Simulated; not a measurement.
# Zn2Te2N4H8, r2SCAN: a self-consistent calculation at fixed positions

Program: an electronic-structure code (development build), plane waves with its own PAW datasets. The cell comes from a database entry, at a slightly scaled volume.

## Input

Lengths are in Å, energies in eV and positions fractional. Keys for the starting density, mixing and convergence are left out.

```yaml
crystal:
  lattice:
    - [4.285978, 0.0, 0.0]
    - [0.0, 7.010014, 0.0]
    - [-1.15051, 0.0, 7.3236]
  atoms:
    - { symbol: Zn, position: [0.7668, 0.9555, 0.5505] }
    - { symbol: Zn, position: [0.2332, 0.4555, 0.4495] }
    - { symbol: Te, position: [0.78305, 0.3284, 0.62736] }
    - { symbol: Te, position: [0.21695, 0.8284, 0.37264] }
    - { symbol: "N", position: [0.831, 0.836, 0.8168] }
    - { symbol: "N", position: [0.169, 0.336, 0.1832] }
    - { symbol: H, position: [0.812, 0.689093, 0.805491] }
    - { symbol: H, position: [0.188, 0.189093, 0.194509] }
    - { symbol: H, position: [0.057964, 0.866337, 0.880531] }
    - { symbol: H, position: [0.942036, 0.366337, 0.119469] }
    - { symbol: "N", position: [0.606, 0.904, 0.9323] }
    - { symbol: "N", position: [0.394, 0.404, 0.0677] }
    - { symbol: H, position: [0.602, 0.0404, 0.9186] }
    - { symbol: H, position: [0.398, 0.5404, 0.0814] }
    - { symbol: H, position: [0.7532, 0.8815, 0.0581] }
    - { symbol: H, position: [0.2468, 0.3815, 0.9419] }
kpoints:
  mp_grid: { grid: [4, 3, 3], shift: [0.0, 0.0, 0.0] }
magnetization:
  spin_polarized: false
scf:
  occupations: { method: fermi_dirac, width: 0.0177 }
  lower_state_search: "off"
hamiltonian:
  pseudopotentials: { kind: paw }
  xc: r2scan
basis:
  ecutwfc: 500
```

## Result

- Free energy: -22310.9391 eV per cell, -1394.4337 eV per atom (its zero depends on the PAW datasets)
- Energy extrapolated to zero smearing: -22310.9391 eV per cell
- Valence electrons: 84
- k-points at the start of the run: 14
- Spin: not polarised

Electrons near each atom are the smooth valence density's integral over a sphere (radii in Å: Zn 1.40, Te 1.40, N 1.02, H 0.66). The spheres may overlap, only waves up to 11 Å⁻¹ are summed, and the values aren't ionic charges.

| Atom | Electrons |
|---|---|
| Zn 1 | 11.26 |
| Zn 2 | 11.26 |
| Te 3 | 14.21 |
| Te 4 | 14.21 |
| N 5 | 5.46 |
| N 6 | 5.46 |
| H 7 | 0.93 |
| H 8 | 0.93 |
| H 9 | 0.93 |
| H 10 | 0.93 |
| N 11 | 5.47 |
| N 12 | 5.47 |
| H 13 | 1.08 |
| H 14 | 1.08 |
| H 15 | 0.91 |
| H 16 | 0.91 |

Long-wave Fourier components of the smooth valence density, as its integral over the cell times exp(-iG·r), in electrons:

| h k l | d, Å | Re | Im |
|---|---|---|---|
| 0 0 1 | 7.324 | -24.0 | 0.00 |
| 0 1 1 | 5.064 | 4.27 | 4.89 |
| 0 1 -1 | 5.064 | -4.27 | -4.89 |
| 1 0 0 | 4.234 | 5.19 | 0.00 |
| 1 0 -1 | 3.940 | 21.8 | 0.00 |
| 0 0 2 | 3.662 | 15.0 | 0.00 |
| 1 1 0 | 3.624 | 4.10 | 15.7 |
| 1 -1 0 | 3.624 | -4.10 | 15.7 |
| 0 2 0 | 3.505 | 2.84 | 42.4 |
| 1 0 1 | 3.441 | -37.4 | 0.00 |
| 1 1 -1 | 3.435 | -13.2 | -2.42 |
| 1 -1 -1 | 3.435 | 13.2 | -2.42 |
| 0 1 2 | 3.246 | -23.2 | 7.55 |
| 0 1 -2 | 3.246 | 23.2 | -7.55 |

This state isn't known to be the ground state.
